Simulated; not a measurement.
# Ba2SnNbTe6, r2SCAN: a self-consistent calculation at fixed positions

Program: an electronic-structure code (development build), plane waves with its own PAW datasets. The cell is a known structure type with other elements put in, at an estimated volume. It was generated, and needn't be a real material.

## Input

Lengths are in Å, energies in eV and positions fractional. Keys for the starting density, mixing and convergence are left out.

```yaml
crystal:
  lattice:
    - [2.174288, 3.77222, 6.122443]
    - [2.174288, -3.77222, 6.122443]
    - [4.348775, 0.0, -6.122443]
  atoms:
    - { symbol: Ba, position: [0.2524, 0.2524, 0.7546] }
    - { symbol: Ba, position: [0.7476, 0.7476, 0.2454] }
    - { symbol: Sn, position: [0.0, 0.0, 0.0] }
    - { symbol: Nb, position: [0.5, 0.5, 0.5] }
    - { symbol: Te, position: [0.281, 0.281, 0.356] }
    - { symbol: Te, position: [0.719, 0.719, 0.644] }
    - { symbol: Te, position: [0.274, 0.758, 0.7323] }
    - { symbol: Te, position: [0.242, 0.726, 0.2677] }
    - { symbol: Te, position: [0.726, 0.242, 0.2677] }
    - { symbol: Te, position: [0.758, 0.274, 0.7323] }
kpoints:
  mp_grid: { grid: [3, 3, 3], shift: [0.5, 0.5, 0.5] }
magnetization:
  spin_polarized: false
scf:
  occupations: { method: methfessel_paxton, width: 0.2054 }
  lower_state_search: "off"
hamiltonian:
  pseudopotentials: { kind: paw }
  xc: r2scan
basis:
  ecutwfc: 500
```

## Result

- Free energy: -64501.9295 eV per cell, -6450.1930 eV per atom (its zero depends on the PAW datasets)
- Energy extrapolated to zero smearing: -64501.9243 eV per cell
- Valence electrons: 143
- k-points at the start of the run: 10
- Spin: not polarised

Electrons near each atom are the smooth valence density's integral over a sphere (radii in Å: Ba 1.40, Sn 1.40, Nb 1.40, Te 1.40). The spheres may overlap, only waves up to 11 Å⁻¹ are summed, and the values aren't ionic charges.

| Atom | Electrons |
|---|---|
| Ba 1 | 7.33 |
| Ba 2 | 7.33 |
| Sn 3 | 12.18 |
| Nb 4 | 12.39 |
| Te 5 | 14.43 |
| Te 6 | 14.43 |
| Te 7 | 14.39 |
| Te 8 | 14.39 |
| Te 9 | 14.39 |
| Te 10 | 14.39 |

Long-wave Fourier components of the smooth valence density, as its integral over the cell times exp(-iG·r), in electrons:

| h k l | d, Å | Re | Im |
|---|---|---|---|
| 0 1 0 | 6.154 | -7.26 | 0.00 |
| 1 0 0 | 6.154 | -7.26 | 0.00 |
| 0 0 1 | 6.147 | -21.8 | 0.00 |
| 1 1 -1 | 6.122 | -8.35 | 0.00 |
| 0 1 -1 | 5.322 | 32.6 | 0.00 |
| 1 0 -1 | 5.322 | 32.6 | 0.00 |
| 1 1 0 | 5.318 | 35.7 | 0.00 |
| 1 -1 0 | 3.772 | 5.33 | 0.00 |
| 0 1 1 | 3.768 | 12.9 | 0.00 |
| 1 0 1 | 3.768 | 12.9 | 0.00 |
| 1 2 -1 | 3.756 | 6.04 | 0.00 |
| 2 1 -1 | 3.756 | 6.04 | 0.00 |
| 1 1 -2 | 3.755 | -0.37 | 0.00 |
| 1 -1 1 | 3.215 | -6.62 | 0.00 |

This state isn't known to be the ground state.
